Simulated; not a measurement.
# Sn4Co2Au6In6Sc6, r2SCAN: a self-consistent calculation at fixed positions

Program: an electronic-structure code (development build), plane waves with its own PAW datasets. The cell is a stack of two films. It was generated, and needn't be a real material.

## Input

Lengths are in Å, energies in eV and positions fractional. Keys for the starting density, mixing and convergence are left out.

```yaml
crystal:
  lattice:
    - [4.784779, -0.044792, 0.032371]
    - [-0.078177, 8.291782, -0.00743]
    - [0.092892, -0.012216, 13.522928]
  atoms:
    - { symbol: Sn, position: [0.854947, 0.353429, 0.180771] }
    - { symbol: Sn, position: [0.702834, 0.024611, 0.106169] }
    - { symbol: Sn, position: [0.444426, 0.345649, 0.045584] }
    - { symbol: Sn, position: [0.615968, 0.699643, 0.11223] }
    - { symbol: Co, position: [0.1641, 0.120885, 0.116711] }
    - { symbol: Co, position: [0.164029, 0.600737, 0.100398] }
    - { symbol: Au, position: [0.552844, 0.674039, 0.564871] }
    - { symbol: Au, position: [0.541083, 0.169077, 0.904801] }
    - { symbol: In, position: [0.031451, 0.940561, 0.559232] }
    - { symbol: In, position: [0.148131, 0.437739, 0.927211] }
    - { symbol: In, position: [0.099167, 0.564603, 0.457022] }
    - { symbol: In, position: [0.088789, 0.017365, 0.807764] }
    - { symbol: In, position: [0.076616, 0.048322, 0.265707] }
    - { symbol: In, position: [0.024334, 0.504336, 0.634044] }
    - { symbol: Au, position: [0.077119, 0.171155, 0.427136] }
    - { symbol: Au, position: [0.140031, 0.652508, 0.793348] }
    - { symbol: Au, position: [0.076638, 0.663386, 0.30086] }
    - { symbol: Au, position: [0.049995, 0.161473, 0.67464] }
    - { symbol: Sc, position: [0.581701, 0.280555, 0.548196] }
    - { symbol: Sc, position: [0.511185, 0.730235, 0.897753] }
    - { symbol: Sc, position: [0.59935, 0.379597, 0.351213] }
    - { symbol: Sc, position: [0.560229, 0.890434, 0.686141] }
    - { symbol: Sc, position: [0.578943, 0.864793, 0.382186] }
    - { symbol: Sc, position: [0.565867, 0.352085, 0.769005] }
kpoints:
  mp_grid: { grid: [4, 2, 2], shift: [0.0, 0.5, 0.0] }
magnetization:
  spin_polarized: false
scf:
  occupations: { method: gaussian, width: 0.0108 }
  lower_state_search: "off"
hamiltonian:
  pseudopotentials: { kind: paw }
  xc: r2scan
basis:
  ecutwfc: 500
```

## Result

- Free energy: -159904.8563 eV per cell, -6662.7023 eV per atom (its zero depends on the PAW datasets)
- Energy extrapolated to zero smearing: -159904.8561 eV per cell
- Valence electrons: 348
- k-points at the start of the run: 8
- Spin: not polarised

Electrons near each atom are the smooth valence density's integral over a sphere (radii in Å: Sn 1.40, Co 1.39, Au 1.40, In 1.40, Sc 1.40). The spheres may overlap, only waves up to 11 Å⁻¹ are summed, and the values aren't ionic charges.

| Atom | Electrons |
|---|---|
| Sn 1 | 12.50 |
| Sn 2 | 12.45 |
| Sn 3 | 12.81 |
| Sn 4 | 12.42 |
| Co 5 | 17.18 |
| Co 6 | 16.71 |
| Au 7 | 17.99 |
| Au 8 | 18.09 |
| In 9 | 11.71 |
| In 10 | 11.85 |
| In 11 | 11.93 |
| In 12 | 11.90 |
| In 13 | 11.95 |
| In 14 | 11.75 |
| Au 15 | 18.03 |
| Au 16 | 18.12 |
| Au 17 | 18.00 |
| Au 18 | 18.35 |
| Sc 19 | 9.43 |
| Sc 20 | 9.55 |
| Sc 21 | 9.47 |
| Sc 22 | 9.59 |
| Sc 23 | 9.21 |
| Sc 24 | 9.58 |

Long-wave Fourier components of the smooth valence density, as its integral over the cell times exp(-iG·r), in electrons:

| h k l | d, Å | Re | Im |
|---|---|---|---|
| 0 0 1 | 13.522 | 1.67 | 1.49 |
| 0 1 0 | 8.291 | -10.4 | -13.9 |
| 0 1 -1 | 7.073 | -3.96 | -17.7 |
| 0 1 1 | 7.063 | -4.42 | -11.7 |
| 0 0 2 | 6.761 | 0.56 | -25.7 |
| 0 1 -2 | 5.244 | -12.6 | -6.31 |
| 0 1 2 | 5.236 | -11.3 | -11.1 |
| 1 0 0 | 4.784 | 29.6 | -32.9 |
| 1 0 1 | 4.529 | -21.0 | -27.2 |
| 0 0 3 | 4.507 | -19.4 | -23.8 |
| 1 0 -1 | 4.491 | -33.0 | 6.97 |
| 1 -1 0 | 4.178 | 1.31 | 19.6 |
| 0 2 0 | 4.145 | -11.6 | -64.3 |
| 1 1 0 | 4.110 | 9.56 | 2.31 |

This state isn't known to be the ground state.
